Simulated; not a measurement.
# Ga28Rb4, a composed functional: a self-consistent calculation at fixed positions

Program: an electronic-structure code (development build), plane waves with its own PAW datasets. The cell is strained, with displaced atoms. It was generated, and needn't be a real material.

## Input

Lengths are in Å, energies in eV and positions fractional. Keys for the starting density, mixing and convergence are left out.

```yaml
crystal:
  lattice:
    - [5.580684, 9.588696, -0.12606]
    - [5.668267, -3.246777, -0.09311]
    - [-1.727777, 3.245213, -9.115639]
  atoms:
    - { symbol: Ga, position: [0.097633, 0.85918, 0.554911] }
    - { symbol: Ga, position: [0.583593, 0.329478, 0.563173] }
    - { symbol: Ga, position: [0.440763, 0.672918, 0.453159] }
    - { symbol: Ga, position: [0.927554, 0.168168, 0.419163] }
    - { symbol: Ga, position: [0.217055, 0.829632, 0.138987] }
    - { symbol: Ga, position: [0.735763, 0.314238, 0.124597] }
    - { symbol: Ga, position: [0.254723, 0.676926, 0.85727] }
    - { symbol: Ga, position: [0.76799, 0.215809, 0.874864] }
    - { symbol: Ga, position: [0.129678, 0.615729, 0.271362] }
    - { symbol: Ga, position: [0.609975, 0.134686, 0.253537] }
    - { symbol: Ga, position: [0.368386, 0.905394, 0.728835] }
    - { symbol: Ga, position: [0.905071, 0.414246, 0.707217] }
    - { symbol: Ga, position: [0.40963, 0.337597, 0.72974] }
    - { symbol: Ga, position: [0.873713, 0.790635, 0.742688] }
    - { symbol: Ga, position: [0.386767, 0.862851, 0.245003] }
    - { symbol: Ga, position: [0.890434, 0.399194, 0.280905] }
    - { symbol: Ga, position: [0.099505, 0.158093, 0.269321] }
    - { symbol: Ga, position: [0.617563, 0.705426, 0.272216] }
    - { symbol: Ga, position: [0.107201, 0.635006, 0.739487] }
    - { symbol: Ga, position: [0.605926, 0.158484, 0.745336] }
    - { symbol: Rb, position: [0.105347, 0.200506, 0.901952] }
    - { symbol: Rb, position: [0.604329, 0.755427, 0.929635] }
    - { symbol: Rb, position: [0.405337, 0.317951, 0.086566] }
    - { symbol: Rb, position: [0.905134, 0.812513, 0.100997] }
    - { symbol: Ga, position: [0.214252, 0.464956, 0.44389] }
    - { symbol: Ga, position: [0.711946, 0.983466, 0.436506] }
    - { symbol: Ga, position: [0.087295, 0.243472, 0.582626] }
    - { symbol: Ga, position: [0.5929, 0.737178, 0.559736] }
    - { symbol: Ga, position: [0.274542, 0.022456, 0.541968] }
    - { symbol: Ga, position: [0.795033, 0.502844, 0.564735] }
    - { symbol: Ga, position: [0.414803, 0.298617, 0.457462] }
    - { symbol: Ga, position: [0.93361, 0.762508, 0.431779] }
kpoints:
  mp_grid: { grid: [2, 3, 2], shift: [0.5, 0.5, 0.5] }
magnetization:
  spin_polarized: false
scf:
  occupations: { method: gaussian, width: 0.196 }
  lower_state_search: "off"
hamiltonian:
  pseudopotentials: { kind: paw }
  xc: { exchange: r2scan, correlation: pbesol }
basis:
  ecutwfc: 500
```

## Result

- Free energy: -119407.2520 eV per cell, -3731.4766 eV per atom (its zero depends on the PAW datasets)
- Energy extrapolated to zero smearing: -119407.1855 eV per cell
- Valence electrons: 400
- k-points at the start of the run: 6
- Spin: not polarised

Electrons near each atom are the smooth valence density's integral over a sphere (radii in Å: Ga 1.40, Rb 1.40). The spheres may overlap, only waves up to 11 Å⁻¹ are summed, and the values aren't ionic charges.

| Atom | Electrons |
|---|---|
| Ga 1 | 12.40 |
| Ga 2 | 12.54 |
| Ga 3 | 12.44 |
| Ga 4 | 12.57 |
| Ga 5 | 12.38 |
| Ga 6 | 12.36 |
| Ga 7 | 12.33 |
| Ga 8 | 12.14 |
| Ga 9 | 12.25 |
| Ga 10 | 12.14 |
| Ga 11 | 12.09 |
| Ga 12 | 12.54 |
| Ga 13 | 12.25 |
| Ga 14 | 12.10 |
| Ga 15 | 11.97 |
| Ga 16 | 12.21 |
| Ga 17 | 12.34 |
| Ga 18 | 12.15 |
| Ga 19 | 12.30 |
| Ga 20 | 12.16 |
| Rb 21 | 7.53 |
| Rb 22 | 7.52 |
| Rb 23 | 7.50 |
| Rb 24 | 7.50 |
| Ga 25 | 12.15 |
| Ga 26 | 12.20 |
| Ga 27 | 12.53 |
| Ga 28 | 12.35 |
| Ga 29 | 12.34 |
| Ga 30 | 12.42 |
| Ga 31 | 12.41 |
| Ga 32 | 12.25 |

Long-wave Fourier components of the smooth valence density, as the integral over the cell of the density times exp(-iG·r), in electrons:

| h k l | d, Å | Re | Im |
|---|---|---|---|
| 1 0 0 | 10.823 | 3.84 | -1.53 |
| 0 0 1 | 9.136 | -92.5 | -0.09 |
| 1 0 1 | 7.889 | 0.30 | 1.44 |
| 1 0 -1 | 6.329 | -4.94 | 5.50 |
| 0 1 0 | 6.207 | -4.84 | -1.08 |
| 0 1 -1 | 6.092 | 1.26 | 11.6 |
| 1 1 0 | 5.568 | 19.4 | -1.95 |
| 1 -1 1 | 5.483 | -4.07 | -2.15 |
| 2 0 0 | 5.412 | -6.10 | -11.3 |
| 1 -1 0 | 5.218 | -43.1 | -9.86 |
| 2 0 1 | 5.183 | -46.0 | -0.35 |
| 1 1 -1 | 5.151 | 36.9 | 12.7 |
| 1 0 2 | 4.585 | -9.62 | 7.51 |
| 0 0 2 | 4.568 | -26.9 | -3.66 |

This state isn't known to be the ground state.
